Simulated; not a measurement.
# FeO3La, r2SCAN with spin-orbit coupling: a self-consistent calculation at fixed positions

Program: an electronic-structure code (development build), plane waves with its own PAW datasets. The cell is strained, with displaced atoms. It was generated, and needn't be a real material.

## Input

Lengths are in Å, energies in eV and positions fractional. Keys for the starting density, mixing and convergence are left out.

```yaml
crystal:
  lattice:
    - [3.790536, -0.007875, 0.006917]
    - [-0.007875, 3.908256, 0.002557]
    - [0.006917, 0.002557, 3.864527]
  atoms:
    - { symbol: Fe, position: [0.55143, 0.497698, 0.523106], spin: 4, spin_axis: [0.00179, 0.00066, 1.0] }
    - { symbol: O, position: [0.482566, 0.495732, 0.998038] }
    - { symbol: O, position: [0.027308, 0.513493, 0.503796] }
    - { symbol: O, position: [0.520239, 0.987532, 0.473081] }
    - { symbol: La, position: [0.036649, 0.033868, 0.009595] }
kpoints:
  mp_grid: { grid: [5, 5, 5], shift: [0.5, 0.0, 0.5] }
magnetization:
  noncollinear: true
  spin_orbit: true
scf:
  occupations: { method: fermi_dirac }
hamiltonian:
  pseudopotentials: { kind: paw_fr }
  xc: r2scan
basis:
  ecutwfc: 500
```

## Result

- Free energy: -12446.1409 eV per cell, -2489.2282 eV per atom (its zero depends on the PAW datasets)
- Energy extrapolated to zero smearing: -12446.1116 eV per cell
- Valence electrons: 45
- k-points at the start of the run: 125
- Spin: spinor wavefunctions
- Total spin moment of the cell: about (0.0, 0.0, 4.2) μB

Electrons near each atom are the smooth valence density's integral over a sphere (radii in Å: Fe 1.40, O 0.95, La 1.40). The spheres may overlap, only waves up to 11 Å⁻¹ are summed, and the values aren't ionic charges. The spin moments are the program's own, under a smooth weight round each atom that overlaps its neighbours', so an atom can show some of a neighbour's spin and they needn't add up to the total.

| Atom | Electrons | Spin moment (x, y, z), μB |
|---|---|---|
| Fe 1 | 16.78 | 0.01, 0.00, 3.50 |
| O 2 | 5.79 | 0.00, 0.00, 0.50 |
| O 3 | 5.80 | 0.00, 0.00, 0.56 |
| O 4 | 5.76 | 0.00, 0.00, 0.42 |
| La 5 | 8.12 | 0.00, 0.00, 0.00 |

Long-wave Fourier components of the smooth valence density, as the integral over the cell of the density times exp(-iG·r), in electrons:

| h k l | d, Å | Re | Im |
|---|---|---|---|
| 0 1 0 | 3.908 | -12.2 | -0.72 |
| 0 0 1 | 3.865 | -11.9 | 0.81 |
| 1 0 0 | 3.791 | -11.6 | 1.94 |
| 0 1 1 | 2.750 | 9.69 | -4.02 |
| 0 1 -1 | 2.746 | 9.62 | 1.26 |
| 1 -1 0 | 2.727 | 9.21 | -2.01 |
| 1 1 0 | 2.715 | 8.97 | -2.80 |
| 1 0 1 | 2.711 | 8.50 | -5.28 |
| 1 0 -1 | 2.701 | 9.30 | -3.47 |
| 1 -1 1 | 2.230 | 4.41 | 3.97 |
| 1 -1 -1 | 2.226 | 3.29 | 0.59 |
| 1 1 1 | 2.225 | 3.86 | 3.06 |
| 1 1 -1 | 2.218 | 3.10 | -0.38 |
| 0 2 0 | 1.954 | 18.1 | -0.15 |

This state isn't known to be the ground state.
